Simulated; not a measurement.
# Ni4Si2, ωPBEh: a self-consistent calculation at fixed positions

Program: an electronic-structure code (development build), plane waves with its own PAW datasets. The cell is a known structure type with other elements put in, at an estimated volume. It was generated, and needn't be a real material.

## Input

Lengths are in Å, energies in eV and positions fractional. Keys for the starting density, mixing and convergence are left out.

```yaml
crystal:
  lattice:
    - [-2.73557799, 2.73557799, 2.32688886]
    - [2.73557799, -2.73557799, 2.32688886]
    - [2.73557799, 2.73557799, -2.32688886]
  atoms:
    - { symbol: Ni, position: [0.417, 0.417, 0.334], spin: 2.0 }
    - { symbol: Ni, position: [0.583, 0.917, 0.0], spin: -2.0 }
    - { symbol: Ni, position: [0.083, 0.083, 0.666], spin: 2.0 }
    - { symbol: Ni, position: [0.917, 0.583, 0.0], spin: -2.0 }
    - { symbol: Si, position: [0.0, 0.5, 0.5] }
    - { symbol: Si, position: [0.5, 0.0, 0.5] }
kpoints:
  mp_grid: { grid: [3, 3, 3], shift: [0, 0, 0] }
magnetization:
  spin_polarized: true
scf:
  occupations: { method: fermi_dirac }
hamiltonian:
  pseudopotentials: { kind: paw }
  xc: wpbeh
basis:
  ecutwfc: 420
```

## Result

The hybrid ran on the mesh above. Its free energy and density were then corrected to a 5×5×5 mesh, by adding the change that a PBE run showed between the two meshes.

- Free energy: -24628.5386 eV per cell, -4104.7564 eV per atom (its zero depends on the PAW datasets)
- Valence electrons: 80
- k-points at the start of the run: 8
- Spin: collinear
- Total spin moment of the cell: about -0.2 μB

Electrons near each atom are the smooth valence density's integral over a sphere (radii in Å: Ni 1.38, Si 1.40). The spheres may overlap, only waves up to 11 Å⁻¹ are summed, and the values aren't ionic charges. The spin moments are the program's own, from other spheres that don't overlap.

| Atom | Electrons | Spin moment, μB |
|---|---|---|
| Ni 1 | 17.95 | -0.06 |
| Ni 2 | 17.95 | -0.06 |
| Ni 3 | 17.95 | -0.06 |
| Ni 4 | 17.95 | -0.06 |
| Si 5 | 4.11 | -0.01 |
| Si 6 | 4.11 | -0.01 |

Long-wave Fourier components of the smooth valence density, as its integral over the cell times exp(-iG·r), in electrons:

| h k l | d, Å | Re | Im |
|---|---|---|---|
| 0 0 1 | 3.869 | 11.3 | 0.00 |
| 1 -1 0 | 3.869 | 11.3 | 0.00 |
| 1 -1 1 | 2.736 | -24.8 | 0.00 |
| 1 -1 -1 | 2.736 | -24.8 | 0.00 |
| 1 1 -1 | 2.327 | -46.5 | 0.00 |
| 0 1 1 | 2.166 | 0.00 | 33.5 |
| 0 1 -2 | 2.166 | 0.00 | 33.5 |
| 1 0 1 | 2.166 | 0.00 | 33.5 |
| 1 0 -2 | 2.166 | 0.00 | 33.5 |
| 1 -2 0 | 2.166 | 0.00 | 33.5 |
| 1 -2 1 | 2.166 | 0.00 | 33.5 |
| 2 -1 0 | 2.166 | 0.00 | -33.5 |
| 2 -1 -1 | 2.166 | 0.00 | -33.5 |
| 0 2 -1 | 1.994 | -10.3 | 0.00 |

This state isn't known to be the ground state.
